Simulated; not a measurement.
# Be2F4, PBE: a self-consistent calculation at fixed positions

Program: an electronic-structure code (development build), plane waves with its own PAW datasets. The cell is a known structure type with other elements put in, at an estimated volume. It was generated, and needn't be a real material.

## Input

Lengths are in Å, energies in eV and positions fractional. Keys for the starting density, mixing and convergence are left out.

```yaml
crystal:
  lattice:
    - [3.781206, 0.0, 0.0]
    - [0.0, 4.576392, 0.0]
    - [0.0, 0.0, 2.866757]
  atoms:
    - { symbol: Be, position: [0.0, 0.0, 0.0] }
    - { symbol: Be, position: [0.5, 0.5, 0.5] }
    - { symbol: F, position: [0.2181, 0.3676, 0.0] }
    - { symbol: F, position: [0.7819, 0.6324, 0.0] }
    - { symbol: F, position: [0.7181, 0.1324, 0.5] }
    - { symbol: F, position: [0.2819, 0.8676, 0.5] }
kpoints:
  mp_grid: { grid: [5, 4, 6], shift: [0.0, 0.5, 0.5] }
magnetization:
  spin_polarized: false
scf:
  occupations: { method: fermi_dirac }
  lower_state_search: "off"
hamiltonian:
  pseudopotentials: { kind: paw }
  xc: pbe
basis:
  ecutwfc: 420
```

## Result

- Free energy: -3423.3316 eV per cell, -570.5553 eV per atom (its zero depends on the PAW datasets)
- Energy extrapolated to zero smearing: -3423.3316 eV per cell
- Valence electrons: 32
- k-points at the start of the run: 18
- Spin: not polarised

Electrons near each atom are the smooth valence density's integral over a sphere (radii in Å: Be 1.31, F 0.96). The spheres may overlap, only waves up to 11 Å⁻¹ are summed, and the values aren't ionic charges.

| Atom | Electrons |
|---|---|
| Be 1 | 2.34 |
| Be 2 | 2.34 |
| F 3 | 6.76 |
| F 4 | 6.76 |
| F 5 | 6.76 |
| F 6 | 6.76 |

Long-wave Fourier components of the smooth valence density, as its integral over the cell times exp(-iG·r), in electrons:

| h k l | d, Å | Re | Im |
|---|---|---|---|
| 1 1 0 | 2.915 | -2.20 | 0.00 |
| 1 -1 0 | 2.915 | -2.20 | 0.00 |
| 0 1 1 | 2.429 | -12.6 | 0.00 |
| 0 1 -1 | 2.429 | -12.6 | 0.00 |
| 0 2 0 | 2.288 | -1.52 | 0.00 |
| 1 0 1 | 2.284 | 3.79 | 0.00 |
| 1 0 -1 | 2.284 | 3.79 | 0.00 |
| 1 1 1 | 2.044 | -11.9 | 0.00 |
| 1 1 -1 | 2.044 | -11.9 | 0.00 |
| 1 -1 1 | 2.044 | 11.9 | 0.00 |
| 1 -1 -1 | 2.044 | 11.9 | 0.00 |
| 1 2 0 | 1.958 | 15.2 | 0.00 |
| 1 -2 0 | 1.958 | -15.2 | 0.00 |
| 2 0 0 | 1.891 | -13.8 | 0.00 |

This state isn't known to be the ground state.
